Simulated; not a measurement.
# Pr2Te2, PBE +U: a self-consistent calculation at fixed positions

Program: an electronic-structure code (development build), plane waves with its own PAW datasets. The cell matches entry 1538170 of the Crystallography Open Database, at 1.012 times its volume per atom.

## Input

Lengths are in Å, energies in eV and positions fractional. Keys for the starting density, mixing and convergence are left out.

```yaml
crystal:
  lattice:
    - [3.17094974, 3.17094974, 6.34189948]
    - [6.34189948, 3.17094974, 3.17094974]
    - [3.17094974, 6.34189948, 3.17094974]
  atoms:
    - { symbol: Pr, position: [0.0, 0.0, 0.0], spin: 2.0 }
    - { symbol: Pr, position: [0.5, 0.5, 0.5], spin: -2.0 }
    - { symbol: Te, position: [0.25, 0.25, 0.25] }
    - { symbol: Te, position: [0.75, 0.75, 0.75] }
kpoints:
  mp_grid: { grid: [5, 5, 5], shift: [0.5, 0.5, 0.5] }
magnetization:
  spin_polarized: true
scf:
  occupations: { method: fermi_dirac }
hamiltonian:
  pseudopotentials: { kind: paw }
  xc: pbe
  hubbard:
    projectors: all-electron-ortho-atomic
    sites: [{ species: Pr, l: f, u_eff: 4.99 }]
basis:
  ecutwfc: 420
```

## Result

- Free energy: -27833.6258 eV per cell, -6958.4064 eV per atom (its zero depends on the PAW datasets)
- Energy extrapolated to zero smearing: -27833.5870 eV per cell
- Valence electrons: 58
- k-points at the start of the run: 63 (the crystal's symmetry wasn't imposed)
- Spin: collinear
- Total spin moment of the cell: about 0.0 μB

Electrons near each atom are the smooth valence density's integral over a sphere (radii in Å: Pr 1.40, Te 1.40). The spheres may overlap, only waves up to 11 Å⁻¹ are summed, and the values aren't ionic charges. The spin moments are the program's own, from other spheres that don't overlap.

| Atom | Electrons | Spin moment, μB |
|---|---|---|
| Pr 1 | 10.38 | 2.08 |
| Pr 2 | 10.38 | -2.08 |
| Te 3 | 14.27 | 0.00 |
| Te 4 | 14.27 | 0.00 |

Long-wave Fourier components of the smooth valence density, as its integral over the cell times exp(-iG·r), in electrons:

| h k l | d, Å | Re | Im |
|---|---|---|---|
| 0 1 1 | 3.662 | -7.81 | 0.00 |
| 1 0 1 | 3.662 | -7.83 | 0.00 |
| 1 1 0 | 3.662 | -7.83 | 0.00 |
| 2 2 2 | 3.662 | -7.82 | 0.00 |
| 1 1 2 | 3.171 | 31.6 | 0.00 |
| 2 1 1 | 3.171 | 31.6 | 0.00 |
| 1 2 1 | 3.171 | 31.6 | 0.00 |
| 0 1 -1 | 2.242 | 20.4 | 0.00 |
| 1 0 -1 | 2.242 | 20.4 | 0.00 |
| 1 -1 0 | 2.242 | 20.4 | 0.00 |
| 2 3 3 | 2.242 | 20.5 | 0.00 |
| 3 2 3 | 2.242 | 20.4 | 0.00 |
| 3 3 2 | 2.242 | 20.4 | 0.00 |
| 0 0 2 | 1.912 | -6.93 | 0.00 |

This state isn't known to be the ground state. An open f shell has many self-consistent states, and a run often ends in a higher one.
